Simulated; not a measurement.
# Tm2Ge4, PBE: a self-consistent calculation at fixed positions

Program: an electronic-structure code (development build), plane waves with its own PAW datasets. The cell is strained, with displaced atoms. It was generated, and needn't be a real material.

## Input

Lengths are in Å, energies in eV and positions fractional. Keys for the starting density, mixing and convergence are left out.

```yaml
crystal:
  lattice:
    - [3.98676, 0.001046, 3.8e-05]
    - [1.991323, -7.84064, -0.00104]
    - [-3.7e-05, -0.00052, -3.852477]
  atoms:
    - { symbol: Tm, position: [0.088472, 0.791929, 0.748897], spin: 2.0 }
    - { symbol: Tm, position: [0.906147, 0.2066, 0.254001], spin: -2.0 }
    - { symbol: Ge, position: [0.757087, 0.502605, 0.748813] }
    - { symbol: Ge, position: [0.250403, 0.496248, 0.254479] }
    - { symbol: Ge, position: [0.444169, 0.103463, 0.760764] }
    - { symbol: Ge, position: [0.545741, 0.899285, 0.260687] }
kpoints:
  mp_grid: { grid: [5, 3, 5], shift: [0.5, 0.0, 0.5] }
magnetization:
  spin_polarized: true
scf:
  occupations: { method: fermi_dirac }
hamiltonian:
  pseudopotentials: { kind: paw }
  xc: pbe
basis:
  ecutwfc: 420
```

## Result

- Free energy: -43005.8941 eV per cell, -7167.6490 eV per atom (its zero depends on the PAW datasets)
- Energy extrapolated to zero smearing: -43005.6541 eV per cell
- Valence electrons: 102
- k-points at the start of the run: 38
- Spin: collinear
- Total spin moment of the cell: about 0.0 μB

Electrons near each atom are the smooth valence density's integral over a sphere (radii in Å: Tm 1.40, Ge 1.40). The spheres may overlap, only waves up to 11 Å⁻¹ are summed, and the values aren't ionic charges. The spin moments are the program's own, from other spheres that don't overlap.

| Atom | Electrons | Spin moment, μB |
|---|---|---|
| Tm 1 | 20.95 | 1.45 |
| Tm 2 | 20.96 | -1.46 |
| Ge 3 | 12.90 | 0.00 |
| Ge 4 | 12.90 | 0.00 |
| Ge 5 | 13.16 | 0.00 |
| Ge 6 | 13.16 | 0.00 |

Long-wave Fourier components of the smooth valence density, as the integral over the cell of the density times exp(-iG·r), in electrons:

| h k l | d, Å | Re | Im |
|---|---|---|---|
| 0 1 0 | 7.841 | 6.15 | -0.23 |
| 0 2 0 | 3.921 | -2.64 | -0.24 |
| 1 0 0 | 3.864 | 9.64 | -0.16 |
| 1 1 0 | 3.863 | 4.87 | 0.11 |
| 0 0 1 | 3.853 | -0.96 | 0.00 |
| 0 1 1 | 3.458 | -20.3 | -0.83 |
| 0 1 -1 | 3.457 | 20.8 | -0.30 |
| 1 -1 0 | 3.171 | -21.1 | -0.58 |
| 1 2 0 | 3.169 | -24.6 | -0.57 |
| 0 2 1 | 2.748 | 3.21 | -1.51 |
| 0 2 -1 | 2.748 | -3.08 | -0.63 |
| 1 0 -1 | 2.728 | -3.91 | -1.24 |
| 1 0 1 | 2.728 | 3.13 | 0.54 |
| 1 1 1 | 2.728 | -7.65 | -0.55 |

This state isn't known to be the ground state. An open f shell has many self-consistent states, and a run often ends in a higher one.
